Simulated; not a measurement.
# PtGdSe2Na2Cu2, PBE +U: a self-consistent calculation at fixed positions

Program: an electronic-structure code (development build), plane waves with its own PAW datasets. The cell is a stack of two films. It was generated, and needn't be a real material.

## Input

Lengths are in Å, energies in eV and positions fractional. Keys for the starting density, mixing and convergence are left out.

```yaml
crystal:
  lattice:
    - [3.764948, 0.002421, 0.003115]
    - [0.002884, 4.480757, 0.003754]
    - [0.008372, 0.008472, 10.116717]
  atoms:
    - { symbol: Pt, position: [0.031089, 0.936666, 0.137877] }
    - { symbol: Gd, position: [0.52, 0.36201, 0.118887] }
    - { symbol: Se, position: [0.546143, 0.0897, 0.366564] }
    - { symbol: Se, position: [0.004978, 0.634021, 0.729629] }
    - { symbol: Na, position: [0.541702, 0.043858, 0.657236] }
    - { symbol: Na, position: [0.047836, 0.557619, 0.475506] }
    - { symbol: Cu, position: [0.958421, 0.135376, 0.871193] }
    - { symbol: Cu, position: [0.581951, 0.58787, 0.887323] }
kpoints:
  mp_grid: { grid: [5, 4, 2], shift: [0.5, 0.0, 0.5] }
magnetization:
  spin_polarized: true
scf:
  occupations: { method: fermi_dirac }
hamiltonian:
  pseudopotentials: { kind: paw }
  xc: pbe
  hubbard:
    projectors: all-electron-ortho-atomic
    sites:
      - { species: Cu, l: d, u_eff: 5.23 }
      - { species: Gd, l: f, u_eff: 6.78 }
basis:
  ecutwfc: 420
```

## Result

- Free energy: -49018.3245 eV per cell, -6127.2906 eV per atom (its zero depends on the PAW datasets)
- Energy extrapolated to zero smearing: -49018.2804 eV per cell
- Valence electrons: 124
- k-points at the start of the run: 20
- Spin: collinear
- Total spin moment of the cell: about 7.2 μB

Electrons near each atom are the smooth valence density's integral over a sphere (radii in Å: Pt 1.40, Gd 1.40, Se 1.40, Na 1.40, Cu 1.40). The spheres may overlap, only waves up to 11 Å⁻¹ are summed, and the values aren't ionic charges. The spin moments are the program's own, from other spheres that don't overlap.

| Atom | Electrons | Spin moment, μB |
|---|---|---|
| Pt 1 | 16.93 | -0.04 |
| Gd 2 | 15.84 | 6.98 |
| Se 3 | 14.98 | -0.02 |
| Se 4 | 15.21 | 0.01 |
| Na 5 | 8.39 | 0.00 |
| Na 6 | 8.34 | 0.00 |
| Cu 7 | 18.36 | 0.01 |
| Cu 8 | 18.60 | 0.01 |

Long-wave Fourier components of the smooth valence density, as its integral over the cell times exp(-iG·r), in electrons:

| h k l | d, Å | Re | Im |
|---|---|---|---|
| 0 0 1 | 10.117 | 24.8 | 10.5 |
| 0 0 2 | 5.058 | -9.82 | 10.6 |
| 0 1 0 | 4.481 | 3.92 | -5.21 |
| 0 1 1 | 4.099 | -16.3 | -18.7 |
| 0 1 -1 | 4.094 | 7.66 | 10.9 |
| 1 0 0 | 3.765 | 2.50 | 13.9 |
| 1 0 1 | 3.530 | -5.01 | 21.4 |
| 1 0 -1 | 3.527 | 10.4 | -7.48 |
| 0 0 3 | 3.372 | -22.3 | -11.8 |
| 0 1 2 | 3.357 | -1.59 | -6.96 |
| 0 1 -2 | 3.351 | -12.7 | -1.54 |
| 1 0 2 | 3.023 | -18.7 | -5.32 |
| 1 0 -2 | 3.018 | 6.79 | 2.97 |
| 1 1 0 | 2.884 | 11.9 | 11.9 |

This state isn't known to be the ground state.
